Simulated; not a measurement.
# Cs2Ta4, HSE06: a self-consistent calculation at fixed positions

Program: an electronic-structure code (development build), plane waves with its own PAW datasets. The cell is a known structure type with other elements put in, at an estimated volume. It was generated, and needn't be a real material.

## Input

Lengths are in Å, energies in eV and positions fractional. Keys for the starting density, mixing and convergence are left out.

```yaml
crystal:
  lattice:
    - [0.0, 4.400356, 4.400356]
    - [4.400356, 0.0, 4.400356]
    - [4.400356, 4.400356, 0.0]
  atoms:
    - { symbol: Cs, position: [0.0, 0.0, 0.0] }
    - { symbol: Cs, position: [0.25, 0.25, 0.25] }
    - { symbol: Ta, position: [0.625, 0.625, 0.625] }
    - { symbol: Ta, position: [0.125, 0.625, 0.625] }
    - { symbol: Ta, position: [0.625, 0.625, 0.125] }
    - { symbol: Ta, position: [0.625, 0.125, 0.625] }
kpoints:
  mp_grid: { grid: [2, 2, 2], shift: [0, 0, 0] }
magnetization:
  spin_polarized: false
scf:
  occupations: { method: fermi_dirac }
hamiltonian:
  pseudopotentials: { kind: paw }
  xc: hse06
basis:
  ecutwfc: 420
```

## Result

The hybrid ran on the mesh above. Its free energy and density were then corrected to a 4×4×4 mesh, by adding the change that a PBE run showed between the two meshes.

- Free energy: -51069.5445 eV per cell, -8511.5908 eV per atom (its zero depends on the PAW datasets)
- Valence electrons: 70
- k-points at the start of the run: 3
- Spin: not polarised

Electrons near each atom are the smooth valence density's integral over a sphere (radii in Å: Cs 1.40, Ta 1.40). The spheres may overlap, only waves up to 11 Å⁻¹ are summed, and the values aren't ionic charges.

| Atom | Electrons |
|---|---|
| Cs 1 | 6.73 |
| Cs 2 | 6.73 |
| Ta 3 | 10.90 |
| Ta 4 | 10.90 |
| Ta 5 | 10.90 |
| Ta 6 | 10.90 |

Long-wave Fourier components of the smooth valence density, as its integral over the cell times exp(-iG·r), in electrons:

| h k l | d, Å | Re | Im |
|---|---|---|---|
| 0 0 1 | 5.081 | -8.25 | 8.25 |
| 0 1 0 | 5.081 | -8.25 | 8.25 |
| 1 0 0 | 5.081 | -8.25 | 8.25 |
| 1 1 1 | 5.081 | -8.25 | -8.25 |
| 0 1 -1 | 3.111 | 6.57 | 0.00 |
| 1 0 -1 | 3.111 | 6.57 | 0.00 |
| 1 1 2 | 3.111 | 6.57 | 0.00 |
| 1 2 1 | 3.111 | 6.57 | 0.00 |
| 1 -1 0 | 3.111 | 6.57 | 0.00 |
| 2 1 1 | 3.111 | 6.57 | 0.00 |
| 0 1 2 | 2.654 | 9.87 | 9.87 |
| 0 2 1 | 2.654 | 9.87 | 9.87 |
| 1 0 2 | 2.654 | 9.87 | 9.87 |
| 1 1 -1 | 2.654 | 9.87 | -9.87 |

This state isn't known to be the ground state.
